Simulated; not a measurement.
# SnI3Au, a composed functional: a self-consistent calculation at fixed positions

Program: an electronic-structure code (development build), plane waves with its own PAW datasets. The cell is a known structure type with other elements put in, at an estimated volume. It was generated, and needn't be a real material.

## Input

Lengths are in Å, energies in eV and positions fractional. Keys for the starting density, mixing and convergence are left out.

```yaml
crystal:
  lattice:
    - [6.375281, 0.0, 0.0]
    - [0.0, 6.375281, 0.0]
    - [0.0, 0.0, 6.375281]
  atoms:
    - { symbol: Sn, position: [0.5, 0.5, 0.5] }
    - { symbol: I, position: [0.0, 0.5, 0.5] }
    - { symbol: I, position: [0.5, 0.0, 0.5] }
    - { symbol: I, position: [0.5, 0.5, 0.0] }
    - { symbol: Au, position: [0.0, 0.0, 0.0] }
kpoints:
  mp_grid: { grid: [3, 3, 3], shift: [0.0, 0.0, 0.0] }
magnetization:
  spin_polarized: false
scf:
  occupations: { method: cold, width: 0.0658 }
  lower_state_search: "off"
hamiltonian:
  pseudopotentials: { kind: paw }
  xc: { exchange: b88, correlation: pbe }
basis:
  ecutwfc: 420
```

## Result

- Free energy: -41837.6964 eV per cell, -8367.5393 eV per atom (its zero depends on the PAW datasets)
- Energy extrapolated to zero smearing: -41837.7016 eV per cell
- Valence electrons: 84
- k-points at the start of the run: 4
- Spin: not polarised

Electrons near each atom are the smooth valence density's integral over a sphere (radii in Å: Sn 1.40, I 1.40, Au 1.40). The spheres may overlap, only waves up to 11 Å⁻¹ are summed, and the values aren't ionic charges.

| Atom | Electrons |
|---|---|
| Sn 1 | 11.93 |
| I 2 | 15.02 |
| I 3 | 15.02 |
| I 4 | 15.02 |
| Au 5 | 17.44 |

Long-wave Fourier components of the smooth valence density, as its integral over the cell times exp(-iG·r), in electrons:

| h k l | d, Å | Re | Im |
|---|---|---|---|
| 0 0 1 | 6.375 | -9.99 | 0.00 |
| 0 1 0 | 6.375 | -9.99 | 0.00 |
| 1 0 0 | 6.375 | -9.99 | 0.00 |
| 0 1 1 | 4.508 | 12.3 | 0.00 |
| 0 1 -1 | 4.508 | 12.3 | 0.00 |
| 1 0 1 | 4.508 | 12.3 | 0.00 |
| 1 0 -1 | 4.508 | 12.3 | 0.00 |
| 1 1 0 | 4.508 | 12.3 | 0.00 |
| 1 -1 0 | 4.508 | 12.3 | 0.00 |
| 1 1 1 | 3.681 | 39.6 | 0.00 |
| 1 1 -1 | 3.681 | 39.6 | 0.00 |
| 1 -1 1 | 3.681 | 39.6 | 0.00 |
| 1 -1 -1 | 3.681 | 39.6 | 0.00 |
| 0 0 2 | 3.188 | 52.7 | 0.00 |

This state isn't known to be the ground state.
